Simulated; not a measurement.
# CoP, PBE +U: a self-consistent calculation at fixed positions

Program: an electronic-structure code (development build), plane waves with its own PAW datasets. The cell is a known structure type with other elements put in, at an estimated volume. It was generated, and needn't be a real material.

## Input

Lengths are in Å, energies in eV and positions fractional. Keys for the starting density, mixing and convergence are left out.

```yaml
crystal:
  lattice:
    - [0.0, 2.51900731, 2.51900731]
    - [2.51900731, 0.0, 2.51900731]
    - [2.51900731, 2.51900731, 0.0]
  atoms:
    - { symbol: Co, position: [0.0, 0.0, 0.0], spin: 3.0 }
    - { symbol: P, position: [0.5, 0.5, 0.5] }
kpoints:
  mp_grid: { grid: [6, 6, 6], shift: [0.0, 0.0, 0.0] }
magnetization:
  spin_polarized: true
scf:
  occupations: { method: fermi_dirac, width: 0.0136 }
hamiltonian:
  pseudopotentials: { kind: paw }
  xc: pbe
  hubbard:
    sites: [{ species: Co, l: d, u_eff: 2.75 }]
    projectors: all-electron-ortho-atomic
basis:
  ecutwfc: 420
```

## Result

- Free energy: -5879.7753 eV per cell, -2939.8877 eV per atom (its zero depends on the PAW datasets)
- Energy extrapolated to zero smearing: -5879.7751 eV per cell
- Valence electrons: 22
- k-points at the start of the run: 112 (the crystal's symmetry wasn't imposed)
- Spin: collinear
- Total spin moment of the cell: about 1.9 μB

Electrons near each atom are the smooth valence density's integral over a sphere (radii in Å: Co 1.39, P 1.39). The spheres may overlap, only waves up to 11 Å⁻¹ are summed, and the values aren't ionic charges. The spin moments are the program's own, from other spheres that don't overlap.

| Atom | Electrons | Spin moment, μB |
|---|---|---|
| Co 1 | 16.37 | 2.00 |
| P 2 | 4.46 | -0.11 |

Eigenvalues of the Hubbard occupation matrices (spin up; spin down):

- Co 1 3d: 0.92 0.92 0.99 0.99 0.99; 0.08 0.40 0.40 0.97 0.97

Long-wave Fourier components of the smooth valence density, as its integral over the cell times exp(-iG·r), in electrons:

| h k l | d, Å | Re | Im |
|---|---|---|---|
| 0 0 1 | 2.909 | 10.7 | 0.00 |
| 0 1 0 | 2.909 | 10.7 | 0.00 |
| 1 0 0 | 2.909 | 10.7 | 0.00 |
| 1 1 1 | 2.909 | 10.7 | 0.00 |
| 0 1 1 | 2.519 | 12.4 | 0.00 |
| 1 0 1 | 2.519 | 12.4 | 0.00 |
| 1 1 0 | 2.519 | 12.4 | 0.00 |
| 0 1 -1 | 1.781 | 8.59 | 0.00 |
| 1 0 -1 | 1.781 | 8.72 | 0.00 |
| 1 1 2 | 1.781 | 8.59 | 0.00 |
| 1 2 1 | 1.781 | 8.59 | 0.00 |
| 1 -1 0 | 1.781 | 8.72 | 0.00 |
| 2 1 1 | 1.781 | 8.72 | 0.00 |
| 0 1 2 | 1.519 | 7.43 | 0.00 |

This state isn't known to be the ground state.
